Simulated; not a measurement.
# SiCs2F6, a composed functional: a self-consistent calculation at fixed positions

Program: an electronic-structure code (development build), plane waves with its own PAW datasets. The cell is strained, with displaced atoms. It was generated, and needn't be a real material.

## Input

Lengths are in Å, energies in eV and positions fractional. Keys for the starting density, mixing and convergence are left out.

```yaml
crystal:
  lattice:
    - [-0.034953, 4.47072, 4.398927]
    - [4.414114, 0.002093, 4.361881]
    - [4.495684, 4.515244, -0.079477]
  atoms:
    - { symbol: Si, position: [0.998845, 0.999912, 0.00143] }
    - { symbol: Cs, position: [0.252654, 0.24488, 0.252006] }
    - { symbol: Cs, position: [0.75495, 0.75068, 0.750602] }
    - { symbol: F, position: [0.784327, 0.213396, 0.212869] }
    - { symbol: F, position: [0.219308, 0.781818, 0.210899] }
    - { symbol: F, position: [0.213371, 0.7881, 0.787861] }
    - { symbol: F, position: [0.793737, 0.215425, 0.784685] }
    - { symbol: F, position: [0.215188, 0.214761, 0.794914] }
    - { symbol: F, position: [0.78653, 0.792443, 0.208022] }
kpoints:
  mp_grid: { grid: [4, 4, 4], shift: [0.0, 0.5, 0.5] }
magnetization:
  spin_polarized: false
scf:
  occupations: { method: methfessel_paxton, width: 0.0305 }
  lower_state_search: "off"
hamiltonian:
  pseudopotentials: { kind: paw }
  xc: { exchange: { slater: 0.86, rpw86: 0.14 }, correlation: lda }
basis:
  ecutwfc: 420
```

## Result

- Free energy: -16503.7893 eV per cell, -1833.7544 eV per atom (its zero depends on the PAW datasets)
- Energy extrapolated to zero smearing: -16503.7893 eV per cell
- Valence electrons: 64
- k-points at the start of the run: 32
- Spin: not polarised

Electrons near each atom are the smooth valence density's integral over a sphere (radii in Å: Si 1.40, Cs 1.40, F 0.96). The spheres may overlap, only waves up to 11 Å⁻¹ are summed, and the values aren't ionic charges.

| Atom | Electrons |
|---|---|
| Si 1 | 4.35 |
| Cs 2 | 6.67 |
| Cs 3 | 6.67 |
| F 4 | 6.66 |
| F 5 | 6.65 |
| F 6 | 6.66 |
| F 7 | 6.66 |
| F 8 | 6.66 |
| F 9 | 6.67 |

Long-wave Fourier components of the smooth valence density, as its integral over the cell times exp(-iG·r), in electrons:

| h k l | d, Å | Re | Im |
|---|---|---|---|
| 0 0 1 | 5.231 | 11.7 | -0.01 |
| 1 0 0 | 5.162 | 11.1 | -0.13 |
| 1 1 1 | 5.107 | 10.9 | -0.17 |
| 0 1 0 | 5.104 | 11.2 | -0.06 |
| 1 0 1 | 4.492 | 5.27 | 0.52 |
| 0 1 1 | 4.471 | 5.32 | -0.11 |
| 1 1 0 | 4.419 | 5.38 | 0.06 |
| 1 1 2 | 3.185 | -1.07 | -0.64 |
| 1 0 -1 | 3.185 | -1.11 | -0.84 |
| 0 1 -1 | 3.165 | -1.14 | 0.31 |
| 1 -1 0 | 3.153 | -1.49 | 0.34 |
| 2 1 1 | 3.135 | -1.47 | 0.84 |
| 1 2 1 | 3.103 | -1.53 | 0.51 |
| 1 0 2 | 2.725 | -0.29 | 0.01 |

This state isn't known to be the ground state.
